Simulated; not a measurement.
# Au2Ba2Sb2, PBE: a self-consistent calculation at fixed positions

Program: an electronic-structure code (development build), plane waves with its own PAW datasets. The cell is strained, with displaced atoms. It was generated, and needn't be a real material.

## Input

Lengths are in Å, energies in eV and positions fractional. Keys for the starting density, mixing and convergence are left out.

```yaml
crystal:
  lattice:
    - [4.74657, -0.000698, 0.002009]
    - [-2.37389, 4.111325, 0.00292]
    - [0.003935, 0.008878, 9.306293]
  atoms:
    - { symbol: Au, position: [0.00418, 0.004751, 0.009664] }
    - { symbol: Au, position: [0.002773, 0.998716, 0.505032] }
    - { symbol: Ba, position: [0.317709, 0.643763, 0.243568] }
    - { symbol: Ba, position: [0.681662, 0.333216, 0.752776] }
    - { symbol: Sb, position: [0.341931, 0.674798, 0.74578] }
    - { symbol: Sb, position: [0.671695, 0.326649, 0.258864] }
kpoints:
  mp_grid: { grid: [5, 5, 2], shift: [0.0, 0.0, 0.0] }
magnetization:
  spin_polarized: false
scf:
  occupations: { method: fermi_dirac }
  lower_state_search: "off"
hamiltonian:
  pseudopotentials: { kind: paw }
  xc: pbe
basis:
  ecutwfc: 420
```

## Result

- Free energy: -51162.9065 eV per cell, -8527.1511 eV per atom (its zero depends on the PAW datasets)
- Energy extrapolated to zero smearing: -51162.8587 eV per cell
- Valence electrons: 88
- k-points at the start of the run: 26
- Spin: not polarised

Electrons near each atom are the smooth valence density's integral over a sphere (radii in Å: Au 1.40, Ba 1.40, Sb 1.40). The spheres may overlap, only waves up to 11 Å⁻¹ are summed, and the values aren't ionic charges.

| Atom | Electrons |
|---|---|
| Au 1 | 17.69 |
| Au 2 | 17.66 |
| Ba 3 | 7.67 |
| Ba 4 | 7.67 |
| Sb 5 | 13.32 |
| Sb 6 | 13.32 |

Long-wave Fourier components of the smooth valence density, as the integral over the cell of the density times exp(-iG·r), in electrons:

| h k l | d, Å | Re | Im |
|---|---|---|---|
| 0 0 1 | 9.306 | -0.67 | -0.50 |
| 0 0 2 | 4.653 | -5.02 | -2.45 |
| 1 -1 0 | 4.111 | 11.9 | 0.53 |
| 0 1 0 | 4.111 | 13.1 | -0.70 |
| 1 0 0 | 4.110 | 13.5 | -0.17 |
| 0 1 1 | 3.763 | -10.4 | 0.08 |
| 1 0 1 | 3.762 | 9.52 | -1.71 |
| 1 -1 -1 | 3.761 | 9.84 | 1.07 |
| 1 -1 1 | 3.760 | -9.19 | 0.43 |
| 0 1 -1 | 3.758 | 10.9 | -0.43 |
| 1 0 -1 | 3.757 | -8.92 | 0.69 |
| 0 0 3 | 3.102 | 1.45 | -1.17 |
| 0 1 2 | 3.084 | 37.9 | -2.40 |
| 1 0 2 | 3.083 | 34.4 | -3.26 |

This state isn't known to be the ground state.
